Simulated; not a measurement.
# C3Mo2Ho2, PBE: a self-consistent calculation at fixed positions

Program: an electronic-structure code (development build), plane waves with its own PAW datasets. The cell matches entry 1521828 of the Crystallography Open Database, at 1.002 times its volume per atom.

## Input

Lengths are in Å, energies in eV and positions fractional. Keys for the starting density, mixing and convergence are left out.

```yaml
crystal:
  lattice:
    - [0.0, 3.321955, 0.0]
    - [5.810895, -1.660978, 0.0]
    - [2.085379, 0.0, -5.266254]
  atoms:
    - { symbol: C, position: [0.7501, 0.5002, 0.7278] }
    - { symbol: C, position: [0.2499, 0.4998, 0.2722] }
    - { symbol: C, position: [0.0, 0.0, 0.0] }
    - { symbol: Mo, position: [0.1511, 0.3022, 0.6689] }
    - { symbol: Mo, position: [0.8489, 0.6978, 0.3311] }
    - { symbol: Ho, position: [0.3902, 0.7804, 0.8301] }
    - { symbol: Ho, position: [0.6098, 0.2196, 0.1699] }
kpoints:
  mp_grid: { grid: [6, 4, 4], shift: [0.0, 0.5, 0.0] }
magnetization:
  spin_polarized: false
scf:
  occupations: { method: fermi_dirac }
  lower_state_search: "off"
hamiltonian:
  pseudopotentials: { kind: paw }
  xc: pbe
basis:
  ecutwfc: 420
```

## Result

- Free energy: -33300.4801 eV per cell, -4757.2114 eV per atom (its zero depends on the PAW datasets)
- Energy extrapolated to zero smearing: -33299.8491 eV per cell
- Valence electrons: 82
- k-points at the start of the run: 48
- Spin: not polarised

Electrons near each atom are the smooth valence density's integral over a sphere (radii in Å: C 1.06, Mo 1.40, Ho 1.40). The spheres may overlap, only waves up to 11 Å⁻¹ are summed, and the values aren't ionic charges.

| Atom | Electrons |
|---|---|
| C 1 | 3.91 |
| C 2 | 3.91 |
| C 3 | 3.91 |
| Mo 4 | 13.04 |
| Mo 5 | 13.04 |
| Ho 6 | 19.12 |
| Ho 7 | 19.12 |

Long-wave Fourier components of the smooth valence density, as its integral over the cell times exp(-iG·r), in electrons:

| h k l | d, Å | Re | Im |
|---|---|---|---|
| 0 1 0 | 5.403 | -4.00 | 0.00 |
| 0 0 1 | 5.266 | 8.70 | 0.00 |
| 0 1 1 | 4.744 | -1.00 | 0.00 |
| 0 1 -1 | 3.224 | 19.3 | 0.00 |
| 1 -1 0 | 3.175 | -9.65 | 0.00 |
| 1 0 0 | 3.175 | -9.65 | 0.00 |
| 0 2 1 | 2.871 | -20.9 | 0.00 |
| 1 -1 -1 | 2.860 | 8.83 | 0.00 |
| 1 0 1 | 2.860 | 8.83 | 0.00 |
| 0 1 2 | 2.809 | -26.6 | 0.00 |
| 0 2 0 | 2.701 | -27.7 | 0.00 |
| 0 0 2 | 2.633 | -21.9 | 0.00 |
| 1 0 -1 | 2.598 | -29.6 | 0.00 |
| 1 -1 1 | 2.598 | -29.6 | 0.00 |

This state isn't known to be the ground state.
